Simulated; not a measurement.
# Au2Ge4Na4, a composed functional: a self-consistent calculation at fixed positions

Program: an electronic-structure code (development build), plane waves with its own PAW datasets. The cell is a known structure type with other elements put in, then strained and with its atoms displaced. It was generated, and needn't be a real material.

## Input

Lengths are in Å, energies in eV and positions fractional. Keys for the starting density, mixing and convergence are left out.

```yaml
crystal:
  lattice:
    - [6.502867, -0.047505, 0.086108]
    - [-0.047505, 6.985389, -0.048016]
    - [0.049695, -0.027711, 4.110975]
  atoms:
    - { symbol: Au, position: [0.960263, 0.9589, 0.017659] }
    - { symbol: Au, position: [0.46817, 0.517536, 0.966438] }
    - { symbol: Ge, position: [0.403121, 0.887714, 0.991606] }
    - { symbol: Ge, position: [0.133708, 0.374002, 0.000437] }
    - { symbol: Ge, position: [0.611263, 0.135488, 0.052726] }
    - { symbol: Ge, position: [0.8957, 0.613196, 0.925317] }
    - { symbol: Na, position: [0.186487, 0.631229, 0.545254] }
    - { symbol: Na, position: [0.288967, 0.190713, 0.515449] }
    - { symbol: Na, position: [0.839538, 0.337599, 0.402309] }
    - { symbol: Na, position: [0.685549, 0.8275, 0.516112] }
kpoints:
  mp_grid: { grid: [3, 3, 5], shift: [0.0, 0.5, 0.5] }
magnetization:
  spin_polarized: false
scf:
  occupations: { method: fermi_dirac }
  lower_state_search: "off"
hamiltonian:
  pseudopotentials: { kind: paw }
  xc: { exchange: slater, correlation: pbe }
basis:
  ecutwfc: 420
```

## Result

- Free energy: -48083.6094 eV per cell, -4808.3609 eV per atom (its zero depends on the PAW datasets)
- Energy extrapolated to zero smearing: -48083.5420 eV per cell
- Valence electrons: 130
- k-points at the start of the run: 23
- Spin: not polarised

Electrons near each atom are the smooth valence density's integral over a sphere (radii in Å: Au 1.40, Ge 1.40, Na 1.40). The spheres may overlap, only waves up to 11 Å⁻¹ are summed, and the values aren't ionic charges.

| Atom | Electrons |
|---|---|
| Au 1 | 17.83 |
| Au 2 | 17.86 |
| Ge 3 | 13.05 |
| Ge 4 | 13.21 |
| Ge 5 | 13.08 |
| Ge 6 | 13.11 |
| Na 7 | 8.68 |
| Na 8 | 8.56 |
| Na 9 | 8.62 |
| Na 10 | 8.56 |

Long-wave Fourier components of the smooth valence density, as its integral over the cell times exp(-iG·r), in electrons:

| h k l | d, Å | Re | Im |
|---|---|---|---|
| 0 1 0 | 6.984 | -4.07 | 2.83 |
| 1 0 0 | 6.501 | 0.60 | -1.04 |
| 1 -1 0 | 4.792 | 1.30 | 8.50 |
| 1 1 0 | 4.726 | -6.72 | 10.3 |
| 0 0 1 | 4.110 | 43.5 | 2.69 |
| 0 1 -1 | 3.563 | 12.7 | 11.3 |
| 0 1 1 | 3.522 | -9.24 | -5.21 |
| 1 0 1 | 3.514 | 2.90 | 0.59 |
| 0 2 0 | 3.492 | 13.2 | 4.04 |
| 1 0 -1 | 3.435 | -8.63 | 0.72 |
| 2 0 0 | 3.250 | 10.6 | 9.59 |
| 1 -1 1 | 3.163 | 7.35 | 6.69 |
| 1 1 1 | 3.115 | 7.80 | 1.60 |
| 1 -2 0 | 3.094 | -1.98 | -7.50 |

This state isn't known to be the ground state.
